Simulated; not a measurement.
# CdCo2FeN, a composed functional +U: a self-consistent calculation at fixed positions

Program: an electronic-structure code (development build), plane waves with its own PAW datasets. The cell is a crystal's, with a point defect. It was generated, and needn't be a real material.

## Input

Lengths are in Å, energies in eV and positions fractional. Keys for the starting density, mixing and convergence are left out.

```yaml
crystal:
  lattice:
    - [3.788631, 0.055111, -0.034044]
    - [0.055111, 3.697844, 0.026086]
    - [-0.034044, 0.026086, 3.814943]
  atoms:
    - { symbol: Cd, position: [0.992686, 0.985283, 0.988525] }
    - { symbol: Co, position: [0.997887, 0.52123, 0.49898] }
    - { symbol: Co, position: [0.50492, 0.012658, 0.465831] }
    - { symbol: Fe, position: [0.481786, 0.508338, 0.990354] }
    - { symbol: "N", position: [0.51047, 0.505379, 0.498395] }
kpoints:
  mp_grid: { grid: [5, 5, 5], shift: [0.0, 0.0, 0.0] }
magnetization:
  spin_polarized: false
scf:
  occupations: { method: fermi_dirac, width: 0.0272 }
  lower_state_search: "off"
hamiltonian:
  pseudopotentials: { kind: paw }
  xc:
    exchange: { pbe: { weight: 1.0, kappa: 1.091, mu: 0.2175 } }
    correlation: lyp
  hubbard:
    projectors: all-electron-ortho-atomic
    sites: [{ species: Fe, l: d, u_eff: 1.0 }]
basis:
  ecutwfc: 420
```

## Result

- Free energy: -23375.6626 eV per cell, -4675.1325 eV per atom (its zero depends on the PAW datasets)
- Energy extrapolated to zero smearing: -23375.6528 eV per cell
- Valence electrons: 75
- k-points at the start of the run: 63
- Spin: not polarised

Electrons near each atom are the smooth valence density's integral over a sphere (radii in Å: Cd 1.40, Co 1.39, Fe 1.40, N 1.02). The spheres may overlap, only waves up to 11 Å⁻¹ are summed, and the values aren't ionic charges.

| Atom | Electrons |
|---|---|
| Cd 1 | 19.22 |
| Co 2 | 17.43 |
| Co 3 | 17.56 |
| Fe 4 | 16.45 |
| N 5 | 5.26 |

Eigenvalues of the Hubbard occupation matrices (for one spin):

- Fe 4 3d: 0.64 0.64 0.65 0.72 0.89

Long-wave Fourier components of the smooth valence density, as its integral over the cell times exp(-iG·r), in electrons:

| h k l | d, Å | Re | Im |
|---|---|---|---|
| 0 0 1 | 3.814 | -3.20 | -1.22 |
| 1 0 0 | 3.787 | -1.18 | 0.11 |
| 0 1 0 | 3.696 | -1.23 | 2.94 |
| 1 0 -1 | 2.712 | 4.34 | -4.15 |
| 1 1 0 | 2.685 | 2.34 | 4.83 |
| 0 1 1 | 2.674 | 4.47 | -1.25 |
| 1 0 1 | 2.663 | 4.47 | 1.34 |
| 0 1 -1 | 2.636 | 5.00 | 3.12 |
| 1 -1 0 | 2.607 | 2.13 | -1.21 |
| 1 1 -1 | 2.198 | 37.2 | -3.67 |
| 1 1 1 | 2.193 | 37.3 | 3.39 |
| 1 -1 -1 | 2.175 | 37.1 | -0.39 |
| 1 -1 1 | 2.130 | 36.1 | 6.51 |
| 0 0 2 | 1.907 | 36.0 | 6.19 |

This state isn't known to be the ground state.
